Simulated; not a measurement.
# Gd4S6, PBE: a self-consistent calculation at fixed positions

Program: an electronic-structure code (development build), plane waves with its own PAW datasets. The cell is a known structure type with other elements put in, then strained and with its atoms displaced. It was generated, and needn't be a real material.

## Input

Lengths are in Å, energies in eV and positions fractional. Keys for the starting density, mixing and convergence are left out.

```yaml
crystal:
  lattice:
    - [6.981869, 0.017479, 0.097129]
    - [-3.475797, 5.948492, -0.079006]
    - [-3.398653, 1.94543, 6.337259]
  atoms:
    - { symbol: Gd, position: [0.373253, 0.644301, 0.053081] }
    - { symbol: Gd, position: [0.155672, 0.836526, 0.465759] }
    - { symbol: Gd, position: [0.632661, 0.344051, 0.941943] }
    - { symbol: Gd, position: [0.846727, 0.157006, 0.536634] }
    - { symbol: S, position: [0.563602, 0.774455, 0.732741] }
    - { symbol: S, position: [0.291576, 0.103496, 0.723723] }
    - { symbol: S, position: [0.901277, 0.44833, 0.730842] }
    - { symbol: S, position: [0.456383, 0.26044, 0.249525] }
    - { symbol: S, position: [0.76416, 0.95921, 0.247114] }
    - { symbol: S, position: [0.027067, 0.549047, 0.263445] }
kpoints:
  mp_grid: { grid: [3, 3, 3], shift: [0.0, 0.0, 0.5] }
magnetization:
  spin_polarized: false
scf:
  occupations: { method: fermi_dirac }
  lower_state_search: "off"
hamiltonian:
  pseudopotentials: { kind: paw }
  xc: pbe
basis:
  ecutwfc: 420
```

## Result

- Free energy: -42731.3084 eV per cell, -4273.1308 eV per atom (its zero depends on the PAW datasets)
- Energy extrapolated to zero smearing: -42729.6786 eV per cell
- Valence electrons: 108
- k-points at the start of the run: 14
- Spin: not polarised

Electrons near each atom are the smooth valence density's integral over a sphere (radii in Å: Gd 1.40, S 1.32). The spheres may overlap, only waves up to 11 Å⁻¹ are summed, and the values aren't ionic charges.

| Atom | Electrons |
|---|---|
| Gd 1 | 15.75 |
| Gd 2 | 15.82 |
| Gd 3 | 15.90 |
| Gd 4 | 15.84 |
| S 5 | 5.38 |
| S 6 | 5.38 |
| S 7 | 5.35 |
| S 8 | 5.38 |
| S 9 | 5.34 |
| S 10 | 5.37 |

Long-wave Fourier components of the smooth valence density, as its integral over the cell times exp(-iG·r), in electrons:

| h k l | d, Å | Re | Im |
|---|---|---|---|
| 0 0 1 | 6.394 | -3.47 | 0.57 |
| 1 0 0 | 5.789 | -4.90 | 3.09 |
| 0 1 0 | 5.705 | -1.80 | -2.22 |
| 1 -1 -1 | 5.687 | 2.45 | 1.33 |
| 1 -1 0 | 5.159 | -19.8 | -1.23 |
| 1 0 -1 | 5.066 | -24.6 | 2.98 |
| 0 1 1 | 5.037 | -19.4 | -0.35 |
| 1 0 1 | 3.789 | -38.4 | -1.15 |
| 0 1 -1 | 3.754 | -35.6 | -1.12 |
| 1 -1 -2 | 3.696 | -34.4 | 3.65 |
| 2 -1 -1 | 3.490 | 37.7 | -3.03 |
| 1 1 0 | 3.459 | 36.1 | 1.24 |
| 1 -2 -1 | 3.444 | 37.4 | -4.71 |
| 1 -1 1 | 3.277 | 8.49 | -0.10 |

This state isn't known to be the ground state.
